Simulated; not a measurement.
# PtGeTe6, PBE: a self-consistent calculation at fixed positions

Program: an electronic-structure code (development build), plane waves with its own PAW datasets. The cell is a known structure type with other elements put in, at an estimated volume. It was generated, and needn't be a real material.

## Input

Lengths are in Å, energies in eV and positions fractional. Keys for the starting density, mixing and convergence are left out.

```yaml
crystal:
  lattice:
    - [6.899299, 0.0, 0.0]
    - [-3.449649, 5.974972, 0.0]
    - [0.0, -3.98331, 6.35195]
  atoms:
    - { symbol: Pt, position: [0.0, 0.0, 0.0] }
    - { symbol: Ge, position: [0.5, 0.0, 0.5] }
    - { symbol: Te, position: [0.236, 0.876, 0.751] }
    - { symbol: Te, position: [0.875, 0.111, 0.751] }
    - { symbol: Te, position: [0.64, 0.515, 0.751] }
    - { symbol: Te, position: [0.764, 0.124, 0.249] }
    - { symbol: Te, position: [0.125, 0.889, 0.249] }
    - { symbol: Te, position: [0.36, 0.485, 0.249] }
kpoints:
  mp_grid: { grid: [3, 4, 3], shift: [0.0, 0.5, 0.5] }
magnetization:
  spin_polarized: false
scf:
  occupations: { method: cold, width: 0.0191 }
  lower_state_search: "off"
hamiltonian:
  pseudopotentials: { kind: paw }
  xc: pbe
basis:
  ecutwfc: 420
```

## Result

- Free energy: -58694.8868 eV per cell, -7336.8608 eV per atom (its zero depends on the PAW datasets)
- Energy extrapolated to zero smearing: -58694.8870 eV per cell
- Valence electrons: 128
- k-points at the start of the run: 18
- Spin: not polarised

Electrons near each atom are the smooth valence density's integral over a sphere (radii in Å: Pt 1.40, Ge 1.40, Te 1.40). The spheres may overlap, only waves up to 11 Å⁻¹ are summed, and the values aren't ionic charges.

| Atom | Electrons |
|---|---|
| Pt 1 | 17.27 |
| Ge 2 | 12.91 |
| Te 3 | 14.01 |
| Te 4 | 14.01 |
| Te 5 | 14.01 |
| Te 6 | 14.01 |
| Te 7 | 14.01 |
| Te 8 | 14.01 |

Long-wave Fourier components of the smooth valence density, as its integral over the cell times exp(-iG·r), in electrons:

| h k l | d, Å | Re | Im |
|---|---|---|---|
| 0 0 1 | 6.352 | 3.81 | 0.00 |
| 1 0 0 | 5.701 | 7.34 | 0.00 |
| 0 1 -1 | 5.701 | 7.35 | 0.00 |
| 1 -1 0 | 5.701 | 7.35 | 0.00 |
| 0 1 0 | 5.062 | 39.0 | 0.00 |
| 1 0 -1 | 5.062 | 39.0 | 0.00 |
| 1 -1 1 | 5.062 | 39.1 | 0.00 |
| 0 1 -2 | 3.725 | 12.9 | 0.00 |
| 1 0 1 | 3.725 | 12.9 | 0.00 |
| 1 -1 -1 | 3.725 | 12.9 | 0.00 |
| 1 1 -1 | 3.450 | -6.14 | 0.00 |
| 1 -2 1 | 3.450 | -6.13 | 0.00 |
| 2 -1 0 | 3.450 | -6.13 | 0.00 |
| 0 1 1 | 3.213 | -1.41 | 0.00 |

This state isn't known to be the ground state.
